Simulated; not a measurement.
# Ca4Si4Mg4, a composed functional: a self-consistent calculation at fixed positions

Program: an electronic-structure code (development build), plane waves with its own PAW datasets. The cell is a slab in vacuum. It was generated, and needn't be a real material.

## Input

Lengths are in Å, energies in eV and positions fractional. Keys for the starting density, mixing and convergence are left out.

```yaml
crystal:
  lattice:
    - [7.776735, 0.0, 0.0]
    - [-0.701409, 8.334411, 0.0]
    - [0.0, 0.0, 16.99242]
  atoms:
    - { symbol: Ca, position: [0.961842, 0.670452, 0.184594] }
    - { symbol: Ca, position: [0.503855, 0.205245, 0.073376] }
    - { symbol: Ca, position: [0.475598, 0.849604, 0.184285] }
    - { symbol: Ca, position: [0.025804, 0.332621, 0.070966] }
    - { symbol: Si, position: [0.758254, 0.388846, 0.205617] }
    - { symbol: Si, position: [0.778969, 0.849938, 0.055635] }
    - { symbol: Si, position: [0.269274, 0.089913, 0.182303] }
    - { symbol: Si, position: [0.27979, 0.642248, 0.067822] }
    - { symbol: Mg, position: [0.872031, 0.081538, 0.192083] }
    - { symbol: Mg, position: [0.667399, 0.573172, 0.052806] }
    - { symbol: Mg, position: [0.376105, 0.457639, 0.203343] }
    - { symbol: Mg, position: [0.136005, 0.954368, 0.070679] }
kpoints:
  mp_grid: { grid: [3, 2, 1], shift: [0.0, 0.5, 0.0] }
magnetization:
  spin_polarized: false
scf:
  occupations: { method: fermi_dirac }
  lower_state_search: "off"
hamiltonian:
  pseudopotentials: { kind: paw }
  xc: { exchange: r2scan, correlation: pbesol }
basis:
  ecutwfc: 500
```

## Result

- Free energy: -17574.7244 eV per cell, -1464.5604 eV per atom (its zero depends on the PAW datasets)
- Energy extrapolated to zero smearing: -17574.6667 eV per cell
- Valence electrons: 96
- k-points at the start of the run: 3
- Spin: not polarised

Electrons near each atom are the smooth valence density's integral over a sphere (radii in Å: Ca 1.40, Si 1.40, Mg 1.40). The spheres may overlap, only waves up to 11 Å⁻¹ are summed, and the values aren't ionic charges.

| Atom | Electrons |
|---|---|
| Ca 1 | 8.43 |
| Ca 2 | 8.40 |
| Ca 3 | 8.45 |
| Ca 4 | 8.34 |
| Si 5 | 3.05 |
| Si 6 | 3.08 |
| Si 7 | 3.27 |
| Si 8 | 3.00 |
| Mg 9 | 8.76 |
| Mg 10 | 8.89 |
| Mg 11 | 8.70 |
| Mg 12 | 8.98 |

Long-wave Fourier components of the smooth valence density, as its integral over the cell times exp(-iG·r), in electrons:

| h k l | d, Å | Re | Im |
|---|---|---|---|
| 0 0 1 | 16.992 | 59.7 | -62.6 |
| 0 0 2 | 8.496 | -2.98 | -61.8 |
| 0 1 0 | 8.334 | -1.15 | 0.03 |
| 1 0 0 | 7.749 | 0.81 | 0.81 |
| 0 1 1 | 7.483 | -0.05 | -0.53 |
| 0 1 -1 | 7.483 | -0.84 | -0.45 |
| 1 0 1 | 7.051 | 0.97 | 0.37 |
| 1 0 -1 | 7.051 | 1.54 | 0.91 |
| 0 1 2 | 5.950 | -1.18 | -3.90 |
| 0 1 -2 | 5.950 | -0.55 | -0.21 |
| 1 -1 0 | 5.928 | 7.74 | -3.75 |
| 1 0 2 | 5.726 | 0.12 | -0.88 |
| 1 0 -2 | 5.726 | 2.26 | 2.62 |
| 0 0 3 | 5.664 | -23.0 | -19.8 |

This state isn't known to be the ground state.
